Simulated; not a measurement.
# O4PrClBi2, PBE: a self-consistent calculation at fixed positions

Program: an electronic-structure code (development build), plane waves with its own PAW datasets. The cell is disordered. It was generated, and needn't be a real material.

## Input

Lengths are in Å, energies in eV and positions fractional. Keys for the starting density, mixing and convergence are left out.

```yaml
crystal:
  lattice:
    - [5.306356, 0.228079, -1.132838]
    - [0.156461, 5.42517, 0.444906]
    - [0.119215, 0.002146, 5.328075]
  atoms:
    - { symbol: O, position: [0.597357, 0.36315, 0.652958] }
    - { symbol: O, position: [0.779158, 0.039243, 0.219843] }
    - { symbol: O, position: [0.472043, 0.080347, 0.984306] }
    - { symbol: O, position: [0.159324, 0.011712, 0.784874] }
    - { symbol: Pr, position: [0.693674, 0.540398, 0.166444] }
    - { symbol: Cl, position: [0.163733, 0.362916, 0.96151] }
    - { symbol: Bi, position: [0.216238, 0.903419, 0.30038] }
    - { symbol: Bi, position: [0.719227, 0.918687, 0.65381] }
kpoints:
  mp_grid: { grid: [4, 4, 4], shift: [0.5, 0.5, 0.5] }
magnetization:
  spin_polarized: false
scf:
  occupations: { method: fermi_dirac }
  lower_state_search: "off"
hamiltonian:
  pseudopotentials: { kind: paw }
  xc: pbe
basis:
  ecutwfc: 420
```

## Result

- Free energy: -35069.3233 eV per cell, -4383.6654 eV per atom (its zero depends on the PAW datasets)
- Energy extrapolated to zero smearing: -35069.0422 eV per cell
- Valence electrons: 74
- k-points at the start of the run: 32
- Spin: not polarised

Electrons near each atom are the smooth valence density's integral over a sphere (radii in Å: O 0.95, Pr 1.40, Cl 1.28, Bi 1.40). The spheres may overlap, only waves up to 11 Å⁻¹ are summed, and the values aren't ionic charges.

| Atom | Electrons |
|---|---|
| O 1 | 5.40 |
| O 2 | 5.49 |
| O 3 | 5.40 |
| O 4 | 5.41 |
| Pr 5 | 10.25 |
| Cl 6 | 6.18 |
| Bi 7 | 12.66 |
| Bi 8 | 12.65 |

Long-wave Fourier components of the smooth valence density, as the integral over the cell of the density times exp(-iG·r), in electrons:

| h k l | d, Å | Re | Im |
|---|---|---|---|
| 0 1 0 | 5.414 | 19.1 | 2.01 |
| 1 0 0 | 5.322 | -6.13 | 7.04 |
| 0 0 1 | 5.212 | 4.25 | -3.08 |
| 1 0 -1 | 4.143 | 3.49 | -2.60 |
| 0 1 1 | 3.946 | 0.65 | -4.72 |
| 1 1 0 | 3.935 | 1.75 | -2.88 |
| 1 -1 0 | 3.670 | 4.06 | -8.38 |
| 0 1 -1 | 3.589 | -11.2 | -9.24 |
| 1 0 1 | 3.411 | -3.08 | -7.59 |
| 1 -1 -1 | 3.323 | 6.36 | -6.78 |
| 1 1 -1 | 3.258 | 0.98 | 4.74 |
| 1 1 1 | 3.035 | -16.2 | -10.8 |
| 1 -1 1 | 2.757 | -6.10 | 3.78 |
| 0 2 0 | 2.707 | 19.0 | 11.5 |

This state isn't known to be the ground state. Spin polarisation was switched off, and a magnetic state may lie much lower.
